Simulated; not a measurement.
# SrSn3, a composed functional: a self-consistent calculation at fixed positions

Program: an electronic-structure code (development build), plane waves with its own PAW datasets. The cell is a known structure type with other elements put in, at an estimated volume. It was generated, and needn't be a real material.

## Input

Lengths are in Å, energies in eV and positions fractional. Keys for the starting density, mixing and convergence are left out.

```yaml
crystal:
  lattice:
    - [4.855185, 0.0, 0.0]
    - [0.0, 4.855185, 0.0]
    - [0.0, 0.0, 4.855185]
  atoms:
    - { symbol: Sr, position: [0.0, 0.0, 0.0] }
    - { symbol: Sn, position: [0.0, 0.5, 0.5] }
    - { symbol: Sn, position: [0.5, 0.0, 0.5] }
    - { symbol: Sn, position: [0.5, 0.5, 0.0] }
kpoints:
  mp_grid: { grid: [4, 4, 4], shift: [0.0, 0.0, 0.0] }
magnetization:
  spin_polarized: false
scf:
  occupations: { method: fermi_dirac }
  lower_state_search: "off"
hamiltonian:
  pseudopotentials: { kind: paw }
  xc: { exchange: { slater: 0.83, pbe: 0.17 }, correlation: lyp }
basis:
  ecutwfc: 420
```

## Result

- Free energy: -20986.0638 eV per cell, -5246.5159 eV per atom (its zero depends on the PAW datasets)
- Energy extrapolated to zero smearing: -20986.0094 eV per cell
- Valence electrons: 52
- k-points at the start of the run: 10
- Spin: not polarised

Electrons near each atom are the smooth valence density's integral over a sphere (radii in Å: Sr 1.40, Sn 1.40). The spheres may overlap, only waves up to 11 Å⁻¹ are summed, and the values aren't ionic charges.

| Atom | Electrons |
|---|---|
| Sr 1 | 8.11 |
| Sn 2 | 12.17 |
| Sn 3 | 12.17 |
| Sn 4 | 12.17 |

Long-wave Fourier components of the smooth valence density, as the integral over the cell of the density times exp(-iG·r), in electrons:

| h k l | d, Å | Re | Im |
|---|---|---|---|
| 0 0 1 | 4.855 | -3.99 | 0.00 |
| 0 1 0 | 4.855 | -3.99 | 0.00 |
| 1 0 0 | 4.855 | -3.99 | 0.00 |
| 0 1 1 | 3.433 | -3.76 | 0.00 |
| 0 1 -1 | 3.433 | -3.76 | 0.00 |
| 1 0 1 | 3.433 | -3.76 | 0.00 |
| 1 0 -1 | 3.433 | -3.76 | 0.00 |
| 1 1 0 | 3.433 | -3.76 | 0.00 |
| 1 -1 0 | 3.433 | -3.76 | 0.00 |
| 1 1 1 | 2.803 | 27.1 | 0.00 |
| 1 1 -1 | 2.803 | 27.1 | 0.00 |
| 1 -1 1 | 2.803 | 27.1 | 0.00 |
| 1 -1 -1 | 2.803 | 27.1 | 0.00 |
| 0 0 2 | 2.428 | 23.1 | 0.00 |

This state isn't known to be the ground state.
